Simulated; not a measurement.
# Ho2Cs2Se6Zn2, r2SCAN: a self-consistent calculation at fixed positions

Program: an electronic-structure code (development build), plane waves with its own PAW datasets. The cell is strained, with displaced atoms. It was generated, and needn't be a real material.

## Input

Lengths are in Å, energies in eV and positions fractional. Keys for the starting density, mixing and convergence are left out.

```yaml
crystal:
  lattice:
    - [4.122306, 0.005735, 0.031639]
    - [2.050168, -7.827913, 0.019345]
    - [-0.083532, 0.004859, -11.017672]
  atoms:
    - { symbol: Ho, position: [0.011637, 0.000816, 0.99772] }
    - { symbol: Ho, position: [0.997741, 0.98763, 0.502113] }
    - { symbol: Cs, position: [0.719039, 0.524755, 0.751147] }
    - { symbol: Cs, position: [0.260926, 0.482002, 0.250589] }
    - { symbol: Se, position: [0.373596, 0.232645, 0.940048] }
    - { symbol: Se, position: [0.616121, 0.76298, 0.446278] }
    - { symbol: Se, position: [0.597665, 0.76487, 0.057157] }
    - { symbol: Se, position: [0.389442, 0.231503, 0.56444] }
    - { symbol: Se, position: [0.05806, 0.878918, 0.749588] }
    - { symbol: Se, position: [0.933401, 0.11188, 0.254576] }
    - { symbol: Zn, position: [0.447722, 0.082106, 0.749721] }
    - { symbol: Zn, position: [0.54598, 0.912946, 0.251961] }
kpoints:
  mp_grid: { grid: [5, 3, 2], shift: [0.5, 0.0, 0.0] }
magnetization:
  spin_polarized: false
scf:
  occupations: { method: gaussian, width: 0.0101 }
  lower_state_search: standard
hamiltonian:
  pseudopotentials: { kind: paw }
  xc: r2scan
basis:
  ecutwfc: 500
```

## Result

- Free energy: -73566.0265 eV per cell, -6130.5022 eV per atom (its zero depends on the PAW datasets)
- Energy extrapolated to zero smearing: -73566.0235 eV per cell
- Valence electrons: 180
- k-points at the start of the run: 16
- Spin: not polarised

Electrons near each atom are the smooth valence density's integral over a sphere (radii in Å: Ho 1.40, Cs 1.40, Se 1.40, Zn 1.40). The spheres may overlap, only waves up to 11 Å⁻¹ are summed, and the values aren't ionic charges.

| Atom | Electrons |
|---|---|
| Ho 1 | 18.83 |
| Ho 2 | 18.83 |
| Cs 3 | 6.68 |
| Cs 4 | 6.67 |
| Se 5 | 15.15 |
| Se 6 | 15.15 |
| Se 7 | 15.13 |
| Se 8 | 15.12 |
| Se 9 | 15.14 |
| Se 10 | 15.12 |
| Zn 11 | 11.35 |
| Zn 12 | 11.29 |

Long-wave Fourier components of the smooth valence density, as its integral over the cell times exp(-iG·r), in electrons:

| h k l | d, Å | Re | Im |
|---|---|---|---|
| 0 0 1 | 11.017 | -0.57 | 1.80 |
| 0 1 0 | 7.831 | 71.5 | 2.72 |
| 0 1 -1 | 6.385 | -11.1 | -2.14 |
| 0 1 1 | 6.380 | 10.3 | -1.07 |
| 0 0 2 | 5.508 | 15.9 | 0.09 |
| 0 1 -2 | 4.507 | 10.3 | 1.34 |
| 0 1 2 | 4.503 | 10.9 | 2.08 |
| 1 0 0 | 3.989 | -2.97 | -2.16 |
| 1 1 0 | 3.983 | 0.06 | -0.92 |
| 0 2 0 | 3.915 | 2.16 | 1.09 |
| 1 0 -1 | 3.768 | -18.7 | -3.47 |
| 1 1 -1 | 3.764 | 16.1 | -2.91 |
| 1 0 1 | 3.733 | 17.9 | -3.58 |
| 1 1 1 | 3.728 | -16.2 | -5.16 |

This state isn't known to be the ground state.
